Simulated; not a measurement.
# Ge4KFe6, PBE: a self-consistent calculation at fixed positions

Program: an electronic-structure code (development build), plane waves with its own PAW datasets. The cell is a known structure type with other elements put in, at an estimated volume. It was generated, and needn't be a real material.

## Input

Lengths are in Å, energies in eV and positions fractional. Keys for the starting density, mixing and convergence are left out.

```yaml
crystal:
  lattice:
    - [5.246816, 0.0, 0.0]
    - [-2.623408, 4.543878, 0.0]
    - [0.0, -3.029249, 6.815484]
  atoms:
    - { symbol: Ge, position: [0.333, 0.666, 0.999] }
    - { symbol: Ge, position: [0.667, 0.334, 0.001] }
    - { symbol: K, position: [0.0, 0.0, 0.0] }
    - { symbol: Fe, position: [0.603, 0.706, 0.309] }
    - { symbol: Fe, position: [0.603, 0.206, 0.309] }
    - { symbol: Fe, position: [0.103, 0.706, 0.309] }
    - { symbol: Fe, position: [0.397, 0.294, 0.691] }
    - { symbol: Fe, position: [0.897, 0.294, 0.691] }
    - { symbol: Fe, position: [0.397, 0.794, 0.691] }
    - { symbol: Ge, position: [0.126, 0.252, 0.378] }
    - { symbol: Ge, position: [0.874, 0.748, 0.622] }
kpoints:
  mp_grid: { grid: [4, 4, 3], shift: [0.0, 0.5, 0.5] }
magnetization:
  spin_polarized: false
scf:
  occupations: { method: fermi_dirac, width: 0.0155 }
  lower_state_search: "off"
hamiltonian:
  pseudopotentials: { kind: paw }
  xc: pbe
basis:
  ecutwfc: 420
```

## Result

- Free energy: -45596.2972 eV per cell, -4145.1179 eV per atom (its zero depends on the PAW datasets)
- Energy extrapolated to zero smearing: -45596.2789 eV per cell
- Valence electrons: 161
- k-points at the start of the run: 16
- Spin: not polarised

Electrons near each atom are the smooth valence density's integral over a sphere (radii in Å: Ge 1.40, K 1.40, Fe 1.40). The spheres may overlap, only waves up to 11 Å⁻¹ are summed, and the values aren't ionic charges.

| Atom | Electrons |
|---|---|
| Ge 1 | 13.01 |
| Ge 2 | 13.01 |
| K 3 | 8.19 |
| Fe 4 | 15.69 |
| Fe 5 | 15.69 |
| Fe 6 | 15.69 |
| Fe 7 | 15.69 |
| Fe 8 | 15.69 |
| Fe 9 | 15.69 |
| Ge 10 | 13.06 |
| Ge 11 | 13.06 |

Long-wave Fourier components of the smooth valence density, as its integral over the cell times exp(-iG·r), in electrons:

| h k l | d, Å | Re | Im |
|---|---|---|---|
| 0 0 1 | 6.816 | -17.3 | 0.00 |
| 0 1 -1 | 4.436 | -10.3 | 0.00 |
| 1 0 0 | 4.436 | -10.3 | 0.00 |
| 1 -1 0 | 4.436 | -10.3 | 0.00 |
| 0 1 0 | 4.152 | -12.4 | 0.00 |
| 1 0 -1 | 4.152 | -12.4 | 0.00 |
| 1 -1 1 | 4.152 | -12.4 | 0.00 |
| 0 0 2 | 3.408 | -27.3 | 0.00 |
| 0 1 -2 | 3.396 | -4.35 | 0.00 |
| 1 0 1 | 3.396 | -4.35 | 0.00 |
| 1 -1 -1 | 3.396 | -4.35 | 0.00 |
| 0 1 1 | 3.040 | 4.85 | 0.00 |
| 1 0 -2 | 3.040 | 4.85 | 0.00 |
| 1 -1 2 | 3.040 | 4.85 | 0.00 |

This state isn't known to be the ground state.
